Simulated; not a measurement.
# Fe2Li2P2Lu2Zn2, PBEsol: a self-consistent calculation at fixed positions

Program: an electronic-structure code (development build), plane waves with its own PAW datasets. The cell is a stack of two films. It was generated, and needn't be a real material.

## Input

Lengths are in Å, energies in eV and positions fractional. Keys for the starting density, mixing and convergence are left out.

```yaml
crystal:
  lattice:
    - [3.5372, 0.043201, 0.028145]
    - [0.043201, 3.494294, -0.022548]
    - [0.109017, -0.087335, 13.463004]
  atoms:
    - { symbol: Fe, position: [0.36359, 0.491535, 0.218399] }
    - { symbol: Fe, position: [0.906879, 0.970417, 0.229207] }
    - { symbol: Li, position: [0.846742, 0.488399, 0.125987] }
    - { symbol: Li, position: [0.375811, 0.040727, 0.33513] }
    - { symbol: P, position: [0.889845, 0.462088, 0.331958] }
    - { symbol: P, position: [0.365587, 0.006948, 0.123648] }
    - { symbol: Lu, position: [0.831636, 0.295659, 0.665871] }
    - { symbol: Lu, position: [0.844166, 0.316548, 0.926605] }
    - { symbol: Zn, position: [0.383554, 0.829686, 0.563286] }
    - { symbol: Zn, position: [0.279475, 0.74969, 0.808454] }
kpoints:
  mp_grid: { grid: [5, 5, 2], shift: [0.5, 0.5, 0.0] }
magnetization:
  spin_polarized: false
scf:
  occupations: { method: fermi_dirac, width: 0.0101 }
  lower_state_search: "off"
hamiltonian:
  pseudopotentials: { kind: paw }
  xc: pbesol
basis:
  ecutwfc: 420
```

## Result

- Free energy: -46569.2817 eV per cell, -4656.9282 eV per atom (its zero depends on the PAW datasets)
- Energy extrapolated to zero smearing: -46569.2793 eV per cell
- Valence electrons: 122
- k-points at the start of the run: 26
- Spin: not polarised

Electrons near each atom are the smooth valence density's integral over a sphere (radii in Å: Fe 1.40, Li 1.40, P 1.39, Lu 1.40, Zn 1.40). The spheres may overlap, only waves up to 11 Å⁻¹ are summed, and the values aren't ionic charges.

| Atom | Electrons |
|---|---|
| Fe 1 | 16.84 |
| Fe 2 | 16.80 |
| Li 3 | 4.10 |
| Li 4 | 3.72 |
| P 5 | 4.94 |
| P 6 | 5.22 |
| Lu 7 | 22.89 |
| Lu 8 | 22.83 |
| Zn 9 | 11.18 |
| Zn 10 | 11.32 |

Long-wave Fourier components of the smooth valence density, as its integral over the cell times exp(-iG·r), in electrons:

| h k l | d, Å | Re | Im |
|---|---|---|---|
| 0 0 1 | 13.461 | 9.67 | 4.42 |
| 0 0 2 | 6.730 | -29.5 | -12.7 |
| 0 0 3 | 4.487 | 0.34 | 45.4 |
| 1 0 0 | 3.536 | 13.3 | 14.0 |
| 0 1 0 | 3.493 | -8.62 | -17.4 |
| 1 0 1 | 3.434 | -2.85 | 12.7 |
| 1 0 -1 | 3.406 | 21.8 | 0.98 |
| 0 1 -1 | 3.392 | -20.2 | -3.56 |
| 0 1 1 | 3.370 | 3.03 | -15.5 |
| 0 0 4 | 3.365 | -1.00 | 26.5 |
| 1 0 2 | 3.151 | -2.45 | 10.1 |
| 0 1 -2 | 3.117 | 2.22 | -0.82 |
| 1 0 -2 | 3.110 | -5.98 | 0.89 |
| 0 1 2 | 3.084 | -0.49 | -6.20 |

This state isn't known to be the ground state.
